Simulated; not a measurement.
# BeAlO2, a composed functional: a self-consistent calculation at fixed positions

Program: an electronic-structure code (development build), plane waves with its own PAW datasets. The cell is a known structure type with other elements put in, then strained and with its atoms displaced. It was generated, and needn't be a real material.

## Input

Lengths are in Å, energies in eV and positions fractional. Keys for the starting density, mixing and convergence are left out.

```yaml
crystal:
  lattice:
    - [1.281137, 2.287687, -0.001334]
    - [-1.318364, 2.30918, -0.004376]
    - [0.018024, -1.538373, 4.84146]
  atoms:
    - { symbol: Be, position: [0.979242, 0.024191, 0.005331] }
    - { symbol: Al, position: [0.510916, 0.491374, 0.479902] }
    - { symbol: O, position: [0.20566, 0.247321, 0.673881] }
    - { symbol: O, position: [0.805515, 0.755765, 0.309619] }
kpoints:
  mp_grid: { grid: [8, 8, 4], shift: [0.5, 0.0, 0.0] }
magnetization:
  spin_polarized: false
scf:
  occupations: { method: gaussian, width: 0.1351 }
  lower_state_search: "off"
hamiltonian:
  pseudopotentials: { kind: paw }
  xc: { exchange: { b88: 0.3, pbe: 0.7 }, correlation: pbe }
basis:
  ecutwfc: 420
```

## Result

- Free energy: -1766.0506 eV per cell, -441.5127 eV per atom (its zero depends on the PAW datasets)
- Energy extrapolated to zero smearing: -1766.0438 eV per cell
- Valence electrons: 17
- k-points at the start of the run: 128
- Spin: not polarised

Electrons near each atom are the smooth valence density's integral over a sphere (radii in Å: Be 1.31, Al 1.40, O 0.95). The spheres may overlap, only waves up to 11 Å⁻¹ are summed, and the values aren't ionic charges.

| Atom | Electrons |
|---|---|
| Be 1 | 1.79 |
| Al 2 | 6.47 |
| O 3 | 6.01 |
| O 4 | 6.09 |

Long-wave Fourier components of the smooth valence density, as its integral over the cell times exp(-iG·r), in electrons:

| h k l | d, Å | Re | Im |
|---|---|---|---|
| 0 0 1 | 4.840 | -4.83 | -0.42 |
| 0 0 2 | 2.420 | -4.53 | -0.51 |
| 1 1 -1 | 2.271 | 0.64 | -0.05 |
| 0 1 0 | 2.250 | 0.21 | -0.01 |
| 1 0 0 | 2.221 | 2.22 | -0.07 |
| 1 1 0 | 2.189 | -6.50 | 0.30 |
| 0 1 -1 | 2.176 | -6.30 | 0.38 |
| 1 0 -1 | 2.146 | -6.75 | 0.59 |
| 1 1 -2 | 1.944 | 5.07 | -0.74 |
| 0 1 1 | 1.927 | 5.21 | 0.20 |
| 1 0 1 | 1.911 | 4.12 | 0.04 |
| 1 1 1 | 1.800 | 3.86 | 0.07 |
| 0 1 -2 | 1.795 | 4.03 | -0.50 |
| 1 0 -2 | 1.776 | 2.75 | -0.45 |

This state isn't known to be the ground state.
